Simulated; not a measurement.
# Co2, PBE with spin-orbit coupling: a self-consistent calculation at fixed positions

Program: an electronic-structure code (development build), plane waves with its own PAW datasets. The cell is a known structure type with other elements put in, at an estimated volume. It was generated, and needn't be a real material.

## Input

Lengths are in Å, energies in eV and positions fractional. Keys for the starting density, mixing and convergence are left out.

```yaml
crystal:
  lattice:
    - [2.85073277, 0.03359552, -0.00657558]
    - [-0.03888736, 2.93222916, 0.0278389]
    - [-0.00912466, 0.04440195, 2.89407516]
  atoms:
    - { symbol: Co, position: [0.994875852, 0.998353557, 0.994007513], spin: 1.96, spin_axis: [0.0, 0.0, 1.0] }
    - { symbol: Co, position: [0.461007502, 0.499086671, 0.503475869], spin: 1.96, spin_axis: [0.42645, 0.0, -0.90451] }
kpoints:
  mp_grid: { grid: [6, 6, 6], shift: [0.5, 0.0, 0.0] }
magnetization:
  noncollinear: true
  spin_orbit: true
scf:
  occupations: { method: fermi_dirac, width: 0.0355 }
hamiltonian:
  pseudopotentials: { kind: paw_fr }
  xc: pbe
basis:
  ecutwfc: 420
```

## Result

The moments were held by a constraint that the input above leaves out: spin_locking {"lock_directions": true}.

- Free energy: -10251.8115 eV per cell, -5125.9058 eV per atom (its zero depends on the PAW datasets)
- Energy extrapolated to zero smearing: -10251.8013 eV per cell
- Valence electrons: 34
- k-points at the start of the run: 216
- Spin: spinor wavefunctions
- Total spin moment of the cell: about (0.5, 0.0, 0.1) μB

Electrons near each atom are the smooth valence density's integral over a sphere (radii in Å: Co 1.39). The spheres may overlap, only waves up to 11 Å⁻¹ are summed, and the values aren't ionic charges. The spin moments are the program's own, under a smooth weight round each atom that overlaps its neighbours', so an atom can show some of a neighbour's spin and they needn't add up to the total.

| Atom | Electrons | Spin moment (x, y, z), μB |
|---|---|---|
| Co 1 | 16.66 | 0.00, 0.00, 1.05 |
| Co 2 | 16.66 | 0.45, 0.00, -0.95 |

Long-wave Fourier components of the smooth valence density, as its integral over the cell times exp(-iG·r), in electrons:

| h k l | d, Å | Re | Im |
|---|---|---|---|
| 0 1 0 | 2.932 | 0.00 | 0.06 |
| 0 0 1 | 2.893 | -0.01 | 0.74 |
| 1 0 0 | 2.851 | 0.36 | -2.59 |
| 0 1 1 | 2.086 | 19.7 | 0.31 |
| 1 -1 0 | 2.045 | 19.1 | 2.51 |
| 1 1 0 | 2.042 | 19.1 | 2.82 |
| 1 0 -1 | 2.036 | 19.0 | 2.49 |
| 0 1 -1 | 2.034 | 19.3 | 0.00 |
| 1 0 1 | 2.026 | 19.0 | 2.80 |
| 1 -1 -1 | 1.687 | 0.27 | -2.22 |
| 1 1 1 | 1.679 | 0.18 | -1.18 |
| 1 1 -1 | 1.658 | 0.29 | -2.10 |
| 1 -1 1 | 1.654 | 0.17 | -1.24 |
| 0 2 0 | 1.466 | 13.8 | 0.22 |
